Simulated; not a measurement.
# Lu2K2S4, a composed functional: a self-consistent calculation at fixed positions

Program: an electronic-structure code (development build), plane waves with its own PAW datasets. The cell is strained, with displaced atoms. It was generated, and needn't be a real material.

## Input

Lengths are in Å, energies in eV and positions fractional. Keys for the starting density, mixing and convergence are left out.

```yaml
crystal:
  lattice:
    - [6.143847, 3.417699, -0.021731]
    - [-2.04695, 3.415969, 0.036449]
    - [-2.101153, 1.185061, 7.210725]
  atoms:
    - { symbol: Lu, position: [0.249337, 0.250893, 0.500314] }
    - { symbol: Lu, position: [0.73208, 0.744207, 0.51045] }
    - { symbol: K, position: [0.032756, 0.045089, 0.978034] }
    - { symbol: K, position: [0.4957, 0.540599, 0.023822] }
    - { symbol: S, position: [0.110403, 0.673828, 0.715809] }
    - { symbol: S, position: [0.638518, 0.124525, 0.702146] }
    - { symbol: S, position: [0.386349, 0.752412, 0.296708] }
    - { symbol: S, position: [0.88105, 0.298575, 0.288576] }
kpoints:
  mp_grid: { grid: [3, 5, 3], shift: [0.0, 0.0, 0.0] }
magnetization:
  spin_polarized: false
scf:
  occupations: { method: fermi_dirac }
  lower_state_search: "off"
hamiltonian:
  pseudopotentials: { kind: paw }
  xc:
    exchange: { pbe: { weight: 1.0, kappa: 0.52, mu: 0.2668 } }
    correlation: pbesol
basis:
  ecutwfc: 420
```

## Result

- Free energy: -36329.0942 eV per cell, -4541.1368 eV per atom (its zero depends on the PAW datasets)
- Energy extrapolated to zero smearing: -36329.0942 eV per cell
- Valence electrons: 92
- k-points at the start of the run: 23
- Spin: not polarised

Electrons near each atom are the smooth valence density's integral over a sphere (radii in Å: Lu 1.40, K 1.40, S 1.32). The spheres may overlap, only waves up to 11 Å⁻¹ are summed, and the values aren't ionic charges.

| Atom | Electrons |
|---|---|
| Lu 1 | 22.83 |
| Lu 2 | 22.88 |
| K 3 | 7.91 |
| K 4 | 7.91 |
| S 5 | 5.39 |
| S 6 | 5.44 |
| S 7 | 5.49 |
| S 8 | 5.34 |

Long-wave Fourier components of the smooth valence density, as its integral over the cell times exp(-iG·r), in electrons:

| h k l | d, Å | Re | Im |
|---|---|---|---|
| 0 0 1 | 7.188 | -35.8 | 1.46 |
| 1 0 0 | 6.929 | -2.00 | -1.10 |
| 1 0 -1 | 5.463 | 4.06 | -4.38 |
| 1 0 1 | 4.619 | 1.02 | 0.72 |
| 0 1 1 | 3.854 | -0.80 | 3.31 |
| 0 1 0 | 3.817 | -1.02 | 0.72 |
| 0 0 2 | 3.594 | 36.5 | -2.53 |
| 1 -1 -1 | 3.477 | -28.0 | -0.48 |
| 2 0 0 | 3.464 | -24.8 | -6.22 |
| 1 0 -2 | 3.432 | -6.01 | -5.15 |
| 1 1 0 | 3.367 | -21.4 | -5.54 |
| 2 0 -1 | 3.346 | 33.3 | 4.19 |
| 1 -1 0 | 3.320 | 36.0 | 6.56 |
| 1 1 1 | 3.269 | 34.0 | -5.01 |

This state isn't known to be the ground state.
